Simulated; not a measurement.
# Sn4Ga2F10, RPBE: a self-consistent calculation at fixed positions

Program: an electronic-structure code (development build), plane waves with its own PAW datasets. The cell is disordered. It was generated, and needn't be a real material.

## Input

Lengths are in Å, energies in eV and positions fractional. Keys for the starting density, mixing and convergence are left out.

```yaml
crystal:
  lattice:
    - [5.712441, -1.579453, -0.117056]
    - [1.14522, 6.681905, 0.974816]
    - [-1.184418, 0.512853, 6.443798]
  atoms:
    - { symbol: Sn, position: [0.066175, 0.920185, 0.085638] }
    - { symbol: Sn, position: [0.40339, 0.789964, 0.740589] }
    - { symbol: Sn, position: [0.652, 0.211906, 0.598594] }
    - { symbol: Sn, position: [0.009457, 0.563886, 0.464321] }
    - { symbol: Ga, position: [0.558927, 0.072476, 0.049994] }
    - { symbol: Ga, position: [0.958728, 0.339267, 0.106365] }
    - { symbol: F, position: [0.486904, 0.839241, 0.362241] }
    - { symbol: F, position: [0.572431, 0.458468, 0.240731] }
    - { symbol: F, position: [0.979577, 0.695948, 0.799983] }
    - { symbol: F, position: [0.313093, 0.472223, 0.995359] }
    - { symbol: F, position: [0.754448, 0.643309, 0.005383] }
    - { symbol: F, position: [0.576453, 0.439967, 0.848706] }
    - { symbol: F, position: [0.783226, 0.869971, 0.568565] }
    - { symbol: F, position: [0.330467, 0.192689, 0.266815] }
    - { symbol: F, position: [0.082641, 0.239022, 0.798087] }
    - { symbol: F, position: [0.605286, 0.592069, 0.538937] }
kpoints:
  mp_grid: { grid: [3, 3, 3], shift: [0.5, 0.0, 0.5] }
magnetization:
  spin_polarized: false
scf:
  occupations: { method: fermi_dirac }
  lower_state_search: "off"
hamiltonian:
  pseudopotentials: { kind: paw }
  xc: rpbe
basis:
  ecutwfc: 420
```

## Result

- Free energy: -39799.1121 eV per cell, -2487.4445 eV per atom (its zero depends on the PAW datasets)
- Energy extrapolated to zero smearing: -39799.0100 eV per cell
- Valence electrons: 152
- k-points at the start of the run: 14
- Spin: not polarised

Electrons near each atom are the smooth valence density's integral over a sphere (radii in Å: Sn 1.40, Ga 1.40, F 0.96). The spheres may overlap, only waves up to 11 Å⁻¹ are summed, and the values aren't ionic charges.

| Atom | Electrons |
|---|---|
| Sn 1 | 11.90 |
| Sn 2 | 11.86 |
| Sn 3 | 11.88 |
| Sn 4 | 11.87 |
| Ga 5 | 11.58 |
| Ga 6 | 11.52 |
| F 7 | 6.60 |
| F 8 | 6.57 |
| F 9 | 6.62 |
| F 10 | 6.58 |
| F 11 | 6.63 |
| F 12 | 6.63 |
| F 13 | 6.62 |
| F 14 | 6.63 |
| F 15 | 6.62 |
| F 16 | 6.62 |

Long-wave Fourier components of the smooth valence density, as its integral over the cell times exp(-iG·r), in electrons:

| h k l | d, Å | Re | Im |
|---|---|---|---|
| 0 1 0 | 6.716 | -10.8 | 2.90 |
| 0 0 1 | 6.328 | 12.5 | 3.34 |
| 1 0 0 | 5.779 | -9.29 | 12.8 |
| 0 1 1 | 5.050 | -7.24 | -14.2 |
| 1 0 -1 | 4.767 | 12.9 | -7.40 |
| 1 -1 0 | 4.527 | -8.16 | -8.05 |
| 1 -1 -1 | 4.267 | 16.4 | -0.30 |
| 0 1 -1 | 4.261 | 15.0 | -9.08 |
| 1 1 0 | 4.247 | -6.26 | -3.73 |
| 1 0 1 | 3.898 | 2.81 | -12.2 |
| 1 1 -1 | 3.594 | 7.07 | -11.4 |
| 1 1 1 | 3.463 | 1.62 | 6.01 |
| 0 2 0 | 3.358 | -4.63 | 2.98 |
| 1 -1 1 | 3.286 | 1.54 | -5.25 |

This state isn't known to be the ground state.
